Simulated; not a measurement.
# Ba2Y2Zn2Se6, a composed functional: a self-consistent calculation at fixed positions

Program: an electronic-structure code (development build), plane waves with its own PAW datasets. The cell is a known structure type with other elements put in, at an estimated volume. It was generated, and needn't be a real material.

## Input

Lengths are in Å, energies in eV and positions fractional. Keys for the starting density, mixing and convergence are left out.

```yaml
crystal:
  lattice:
    - [4.296066, 0.0, 0.0]
    - [2.148033, -7.127326, 0.0]
    - [0.0, 0.0, -10.877135]
  atoms:
    - { symbol: Ba, position: [0.75483, 0.49034, 0.75] }
    - { symbol: Ba, position: [0.24517, 0.50966, 0.25] }
    - { symbol: "Y", position: [0.0, 0.0, 0.0] }
    - { symbol: "Y", position: [0.0, 0.0, 0.5] }
    - { symbol: Zn, position: [0.46833, 0.06334, 0.75] }
    - { symbol: Zn, position: [0.53167, 0.93666, 0.25] }
    - { symbol: Se, position: [0.36053, 0.27894, 0.94967] }
    - { symbol: Se, position: [0.63947, 0.72106, 0.44967] }
    - { symbol: Se, position: [0.63947, 0.72106, 0.05033] }
    - { symbol: Se, position: [0.36053, 0.27894, 0.55033] }
    - { symbol: Se, position: [0.07954, 0.84092, 0.75] }
    - { symbol: Se, position: [0.92046, 0.15908, 0.25] }
kpoints:
  mp_grid: { grid: [5, 3, 2], shift: [0.5, 0.5, 0.5] }
magnetization:
  spin_polarized: false
scf:
  occupations: { method: fermi_dirac }
  lower_state_search: "off"
hamiltonian:
  pseudopotentials: { kind: paw }
  xc: { exchange: { pbe: 0.8, rpw86: 0.2 }, correlation: vwn5 }
basis:
  ecutwfc: 420
```

## Result

- Free energy: -59673.7501 eV per cell, -4972.8125 eV per atom (its zero depends on the PAW datasets)
- Energy extrapolated to zero smearing: -59673.6220 eV per cell
- Valence electrons: 162
- k-points at the start of the run: 8
- Spin: not polarised

Electrons near each atom are the smooth valence density's integral over a sphere (radii in Å: Ba 1.40, Y 1.40, Zn 1.40, Se 1.40). The spheres may overlap, only waves up to 11 Å⁻¹ are summed, and the values aren't ionic charges.

| Atom | Electrons |
|---|---|
| Ba 1 | 7.37 |
| Ba 2 | 7.37 |
| Y 3 | 8.75 |
| Y 4 | 8.75 |
| Zn 5 | 11.17 |
| Zn 6 | 11.17 |
| Se 7 | 15.09 |
| Se 8 | 15.09 |
| Se 9 | 15.09 |
| Se 10 | 15.09 |
| Se 11 | 15.14 |
| Se 12 | 15.14 |

Long-wave Fourier components of the smooth valence density, as its integral over the cell times exp(-iG·r), in electrons:

| h k l | d, Å | Re | Im |
|---|---|---|---|
| 0 1 0 | 7.127 | 28.4 | 0.00 |
| 0 1 1 | 5.962 | 2.64 | 0.00 |
| 0 1 -1 | 5.962 | -2.64 | 0.00 |
| 0 0 2 | 5.439 | -0.59 | 0.00 |
| 0 1 2 | 4.324 | -14.5 | 0.00 |
| 0 1 -2 | 4.324 | -14.5 | 0.00 |
| 1 0 0 | 4.113 | -15.3 | 0.00 |
| 1 1 0 | 4.113 | -15.3 | 0.00 |
| 1 0 1 | 3.847 | 18.0 | 0.00 |
| 1 0 -1 | 3.847 | -18.0 | 0.00 |
| 1 1 1 | 3.847 | -18.0 | 0.00 |
| 1 1 -1 | 3.847 | 18.0 | 0.00 |
| 0 2 0 | 3.564 | -21.3 | 0.00 |
| 0 2 1 | 3.386 | -15.0 | 0.00 |

This state isn't known to be the ground state.
